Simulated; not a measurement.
# Rb3Br4, BLYP: a self-consistent calculation at fixed positions

Program: an electronic-structure code (development build), plane waves with its own PAW datasets. The cell is a crystal's, with a point defect. It was generated, and needn't be a real material.

## Input

Lengths are in Å, energies in eV and positions fractional. Keys for the starting density, mixing and convergence are left out.

```yaml
crystal:
  lattice:
    - [-3.539606, 6.810758, 3.436827]
    - [3.230238, -3.236702, 6.226932]
    - [3.359181, 3.325262, -0.020192]
  atoms:
    - { symbol: Rb, position: [0.001836, 0.023432, 0.908329] }
    - { symbol: Rb, position: [0.518192, 0.754678, 0.810012] }
    - { symbol: Rb, position: [0.523549, 0.250538, 0.19448] }
    - { symbol: Br, position: [0.203323, 0.343976, 0.955736] }
    - { symbol: Br, position: [0.232768, 0.837656, 0.4873] }
    - { symbol: Br, position: [0.785812, 0.156209, 0.560734] }
    - { symbol: Br, position: [0.770093, 0.651544, 0.166052] }
kpoints:
  mp_grid: { grid: [3, 3, 4], shift: [0.5, 0.5, 0.5] }
magnetization:
  spin_polarized: false
scf:
  occupations: { method: fermi_dirac, width: 0.122 }
  lower_state_search: "off"
hamiltonian:
  pseudopotentials: { kind: paw }
  xc: blyp
basis:
  ecutwfc: 420
```

## Result

- Free energy: -21027.0957 eV per cell, -3003.8708 eV per atom (its zero depends on the PAW datasets)
- Energy extrapolated to zero smearing: -21026.8967 eV per cell
- Valence electrons: 55
- k-points at the start of the run: 18
- Spin: not polarised

Electrons near each atom are the smooth valence density's integral over a sphere (radii in Å: Rb 1.40, Br 1.40). The spheres may overlap, only waves up to 11 Å⁻¹ are summed, and the values aren't ionic charges.

| Atom | Electrons |
|---|---|
| Rb 1 | 7.55 |
| Rb 2 | 7.46 |
| Rb 3 | 7.45 |
| Br 4 | 6.01 |
| Br 5 | 6.03 |
| Br 6 | 6.06 |
| Br 7 | 6.02 |

Long-wave Fourier components of the smooth valence density, as its integral over the cell times exp(-iG·r), in electrons:

| h k l | d, Å | Re | Im |
|---|---|---|---|
| 1 0 0 | 7.948 | -2.79 | 2.04 |
| 0 1 0 | 7.581 | 7.39 | -1.06 |
| 1 -1 0 | 6.105 | 5.95 | 2.24 |
| 1 1 0 | 5.024 | 6.43 | -2.36 |
| 0 0 1 | 4.547 | 7.17 | 1.84 |
| 1 0 1 | 4.514 | 4.48 | 2.48 |
| 0 1 1 | 3.991 | -7.66 | 2.87 |
| 1 -1 1 | 3.982 | -0.56 | 3.57 |
| 2 0 0 | 3.974 | 0.34 | -3.34 |
| 2 -1 0 | 3.837 | 6.33 | 2.50 |
| 0 1 -1 | 3.813 | 1.02 | -7.63 |
| 0 2 0 | 3.790 | -11.8 | -1.45 |
| 1 1 1 | 3.783 | -0.66 | 4.29 |
| 1 -2 0 | 3.710 | 0.00 | 0.75 |

This state isn't known to be the ground state.
